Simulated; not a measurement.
# Ta2LuSi2, r2SCAN: a self-consistent calculation at fixed positions

Program: an electronic-structure code (development build), plane waves with its own PAW datasets. The cell is a known structure type with other elements put in, then strained and with its atoms displaced. It was generated, and needn't be a real material.

## Input

Lengths are in Å, energies in eV and positions fractional. Keys for the starting density, mixing and convergence are left out.

```yaml
crystal:
  lattice:
    - [0.011744, 4.053901, -0.017085]
    - [4.082706, 0.011744, -0.009353]
    - [2.058764, 2.053901, -4.990497]
  atoms:
    - { symbol: Ta, position: [0.763142, 0.233191, 0.490283] }
    - { symbol: Ta, position: [0.225823, 0.762547, 0.493333] }
    - { symbol: Lu, position: [0.98459, 0.006297, 0.012493] }
    - { symbol: Si, position: [0.349777, 0.339866, 0.281254] }
    - { symbol: Si, position: [0.625731, 0.636685, 0.734847] }
kpoints:
  mp_grid: { grid: [5, 5, 4], shift: [0.5, 0.0, 0.5] }
magnetization:
  spin_polarized: false
scf:
  occupations: { method: cold, width: 0.0325 }
  lower_state_search: "off"
hamiltonian:
  pseudopotentials: { kind: paw }
  xc: r2scan
basis:
  ecutwfc: 500
```

## Result

- Free energy: -35908.6891 eV per cell, -7181.7378 eV per atom (its zero depends on the PAW datasets)
- Energy extrapolated to zero smearing: -35908.6889 eV per cell
- Valence electrons: 59
- k-points at the start of the run: 50
- Spin: not polarised

Electrons near each atom are the smooth valence density's integral over a sphere (radii in Å: Ta 1.40, Lu 1.40, Si 1.40). The spheres may overlap, only waves up to 11 Å⁻¹ are summed, and the values aren't ionic charges.

| Atom | Electrons |
|---|---|
| Ta 1 | 12.04 |
| Ta 2 | 12.03 |
| Lu 3 | 22.88 |
| Si 4 | 4.63 |
| Si 5 | 4.29 |

Long-wave Fourier components of the smooth valence density, as its integral over the cell times exp(-iG·r), in electrons:

| h k l | d, Å | Re | Im |
|---|---|---|---|
| 0 0 1 | 4.977 | 0.38 | -2.69 |
| 0 1 1 | 3.783 | 14.8 | -2.45 |
| 0 1 0 | 3.771 | 18.7 | -0.93 |
| 1 0 1 | 3.765 | 15.0 | 0.15 |
| 1 0 0 | 3.743 | 18.8 | 1.73 |
| 1 1 1 | 2.885 | 6.13 | -1.43 |
| 1 -1 0 | 2.868 | 6.21 | 2.02 |
| 0 1 2 | 2.581 | 17.7 | -2.93 |
| 1 0 2 | 2.578 | 17.9 | -0.82 |
| 0 1 -1 | 2.569 | 15.9 | 0.82 |
| 1 0 -1 | 2.557 | 15.0 | 2.89 |
| 1 1 2 | 2.506 | 25.3 | 0.04 |
| 0 0 2 | 2.489 | 24.1 | -1.19 |
| 1 -1 1 | 2.488 | 24.8 | 1.62 |

This state isn't known to be the ground state.
